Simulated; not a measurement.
# GdPd2Al3, PBE: a self-consistent calculation at fixed positions

Program: an electronic-structure code (development build), plane waves with its own PAW datasets. The cell is disordered. It was generated, and needn't be a real material.

## Input

Lengths are in Å, energies in eV and positions fractional. Keys for the starting density, mixing and convergence are left out.

```yaml
crystal:
  lattice:
    - [5.145218, 0.404582, -1.171353]
    - [-0.128767, 3.705935, -0.197632]
    - [-0.113966, -0.263346, 5.646403]
  atoms:
    - { symbol: Gd, position: [0.429735, 0.312859, 0.261294] }
    - { symbol: Pd, position: [0.337499, 0.023481, 0.744899] }
    - { symbol: Pd, position: [0.763562, 0.834219, 0.607399] }
    - { symbol: Al, position: [0.977329, 0.294531, 0.436995] }
    - { symbol: Al, position: [0.760712, 0.322293, 0.938252] }
    - { symbol: Al, position: [0.014357, 0.826971, 0.125598] }
kpoints:
  mp_grid: { grid: [4, 5, 4], shift: [0.5, 0.0, 0.0] }
magnetization:
  spin_polarized: false
scf:
  occupations: { method: fermi_dirac }
  lower_state_search: "off"
hamiltonian:
  pseudopotentials: { kind: paw }
  xc: pbe
basis:
  ecutwfc: 420
```

## Result

- Free energy: -24883.8373 eV per cell, -4147.3062 eV per atom (its zero depends on the PAW datasets)
- Energy extrapolated to zero smearing: -24883.4012 eV per cell
- Valence electrons: 63
- k-points at the start of the run: 40
- Spin: not polarised

Electrons near each atom are the smooth valence density's integral over a sphere (radii in Å: Gd 1.40, Pd 1.40, Al 1.40). The spheres may overlap, only waves up to 11 Å⁻¹ are summed, and the values aren't ionic charges.

| Atom | Electrons |
|---|---|
| Gd 1 | 16.07 |
| Pd 2 | 17.29 |
| Pd 3 | 17.52 |
| Al 4 | 2.52 |
| Al 5 | 2.45 |
| Al 6 | 2.45 |

Long-wave Fourier components of the smooth valence density, as its integral over the cell times exp(-iG·r), in electrons:

| h k l | d, Å | Re | Im |
|---|---|---|---|
| 0 0 1 | 5.461 | -12.5 | 9.21 |
| 1 0 0 | 5.130 | -16.3 | -2.21 |
| 1 0 -1 | 4.288 | 2.87 | -13.2 |
| 0 1 0 | 3.693 | 15.1 | -2.82 |
| 1 0 1 | 3.358 | -2.24 | -5.05 |
| 0 1 -1 | 3.193 | 9.80 | -26.9 |
| 1 1 0 | 3.043 | -17.0 | 8.09 |
| 1 -1 0 | 2.954 | 13.2 | -12.8 |
| 1 1 -1 | 2.941 | -6.88 | 7.69 |
| 0 1 1 | 2.941 | -18.3 | 12.0 |
| 0 0 2 | 2.731 | -17.5 | -9.69 |
| 1 0 -2 | 2.694 | 4.36 | 17.5 |
| 1 -1 -1 | 2.675 | -8.37 | 2.10 |
| 2 0 -1 | 2.571 | 10.5 | 14.6 |

This state isn't known to be the ground state.
